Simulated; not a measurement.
# VRh2Sn, a composed functional: a self-consistent calculation at fixed positions

Program: an electronic-structure code (development build), plane waves with its own PAW datasets. The cell is strained, with displaced atoms. It was generated, and needn't be a real material.

## Input

Lengths are in Å, energies in eV and positions fractional. Keys for the starting density, mixing and convergence are left out.

```yaml
crystal:
  lattice:
    - [-0.037378, 3.119353, 3.141568]
    - [3.091989, -0.003421, 3.107611]
    - [3.120369, 3.113775, -0.0318]
  atoms:
    - { symbol: V, position: [0.501761, 0.503836, 0.486981], spin: 2.0 }
    - { symbol: Rh, position: [0.248423, 0.250763, 0.240765], spin: 1.0 }
    - { symbol: Rh, position: [0.747874, 0.74254, 0.743354], spin: -1.0 }
    - { symbol: Sn, position: [0.97817, 0.017839, 0.996629] }
kpoints:
  mp_grid: { grid: [5, 5, 5], shift: [0, 0, 0] }
magnetization:
  spin_polarized: true
scf:
  occupations: { method: cold, width: 0.0707 }
hamiltonian:
  pseudopotentials: { kind: paw }
  xc:
    exchange: pbe
    correlation: pbe
    exx: { coeff: 0.153, omega: 0.232 }
basis:
  ecutwfc: 420
```

## Result

- Free energy: -21748.2906 eV per cell, -5437.0727 eV per atom (its zero depends on the PAW datasets)
- Energy extrapolated to zero smearing: -21748.2907 eV per cell
- Valence electrons: 61
- k-points at the start of the run: 63
- Spin: collinear
- Total spin moment of the cell: about 2.8 μB

Electrons near each atom are the smooth valence density's integral over a sphere (radii in Å: V 1.40, Rh 1.40, Sn 1.40). The spheres may overlap, only waves up to 11 Å⁻¹ are summed, and the values aren't ionic charges. The spin moments are the program's own, from other spheres that don't overlap.

| Atom | Electrons | Spin moment, μB |
|---|---|---|
| V 1 | 12.16 | 1.90 |
| Rh 2 | 16.44 | 0.36 |
| Rh 3 | 16.45 | 0.36 |
| Sn 4 | 12.55 | 0.00 |

Long-wave Fourier components of the smooth valence density, as its integral over the cell times exp(-iG·r), in electrons:

| h k l | d, Å | Re | Im |
|---|---|---|---|
| 1 0 0 | 3.641 | -0.12 | 1.40 |
| 0 0 1 | 3.632 | 0.25 | -0.56 |
| 0 1 0 | 3.589 | -0.70 | -0.83 |
| 1 1 1 | 3.584 | 0.47 | 0.04 |
| 1 1 0 | 3.140 | -5.22 | -0.83 |
| 0 1 1 | 3.124 | -5.20 | -1.86 |
| 1 0 1 | 3.118 | -5.29 | 0.58 |
| 1 0 -1 | 2.238 | 28.0 | -0.51 |
| 2 1 1 | 2.213 | 27.5 | 2.76 |
| 0 1 -1 | 2.212 | 27.6 | -1.90 |
| 1 -1 0 | 2.210 | 27.5 | 1.39 |
| 1 1 2 | 2.204 | 27.4 | 3.24 |
| 1 2 1 | 2.192 | 27.3 | 1.33 |
| 2 1 0 | 1.903 | -0.21 | 1.06 |

This state isn't known to be the ground state.
